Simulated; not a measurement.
# BaGaSn, a composed functional: a self-consistent calculation at fixed positions

Program: an electronic-structure code (development build), plane waves with its own PAW datasets. The cell is a crystal's, with a point defect. It was generated, and needn't be a real material.

## Input

Lengths are in Å, energies in eV and positions fractional. Keys for the starting density, mixing and convergence are left out.

```yaml
crystal:
  lattice:
    - [4.615285, -0.051993, 0.093801]
    - [-2.352669, 3.905565, -0.05335]
    - [0.109006, -0.008654, 5.453223]
  atoms:
    - { symbol: Ba, position: [0.000964, 0.994492, 0.987515] }
    - { symbol: Ga, position: [0.667459, 0.327085, 0.561231] }
    - { symbol: Sn, position: [0.328156, 0.65734, 0.42181] }
kpoints:
  mp_grid: { grid: [3, 3, 2], shift: [0, 0, 0] }
magnetization:
  spin_polarized: false
scf:
  occupations: { method: fermi_dirac }
hamiltonian:
  pseudopotentials: { kind: paw }
  xc:
    exchange: pbe
    correlation: pbe
    exx: { coeff: 0.355, omega: 0.194 }
basis:
  ecutwfc: 420
```

## Result

The hybrid ran on the mesh above. Its free energy and density were then corrected to a 5×5×4 mesh, by adding the change that a PBE run showed between the two meshes.

- Free energy: -15771.9470 eV per cell, -5257.3157 eV per atom (its zero depends on the PAW datasets)
- Valence electrons: 37
- k-points at the start of the run: 10
- Spin: not polarised

Electrons near each atom are the smooth valence density's integral over a sphere (radii in Å: Ba 1.40, Ga 1.40, Sn 1.40). The spheres may overlap, only waves up to 11 Å⁻¹ are summed, and the values aren't ionic charges.

| Atom | Electrons |
|---|---|
| Ba 1 | 7.33 |
| Ga 2 | 11.94 |
| Sn 3 | 12.31 |

Long-wave Fourier components of the smooth valence density, as the integral over the cell of the density times exp(-iG·r), in electrons:

| h k l | d, Å | Re | Im |
|---|---|---|---|
| 0 0 1 | 5.450 | -14.1 | -0.65 |
| 1 -1 0 | 4.004 | -5.29 | -0.12 |
| 1 0 0 | 3.925 | -4.81 | 0.15 |
| 0 1 0 | 3.879 | -5.29 | -0.66 |
| 1 -1 1 | 3.284 | 19.1 | 0.84 |
| 1 0 1 | 3.236 | 5.07 | -0.40 |
| 1 -1 -1 | 3.172 | 5.41 | 0.21 |
| 0 1 -1 | 3.164 | 5.39 | 0.63 |
| 0 1 1 | 3.156 | 18.3 | 2.38 |
| 1 0 -1 | 3.136 | 18.0 | -1.36 |
| 0 0 2 | 2.725 | 12.9 | 0.62 |
| 2 -1 0 | 2.306 | 15.6 | -0.42 |
| 1 -1 2 | 2.292 | -11.8 | -1.00 |
| 1 -2 0 | 2.278 | 15.3 | -1.28 |

This state isn't known to be the ground state.
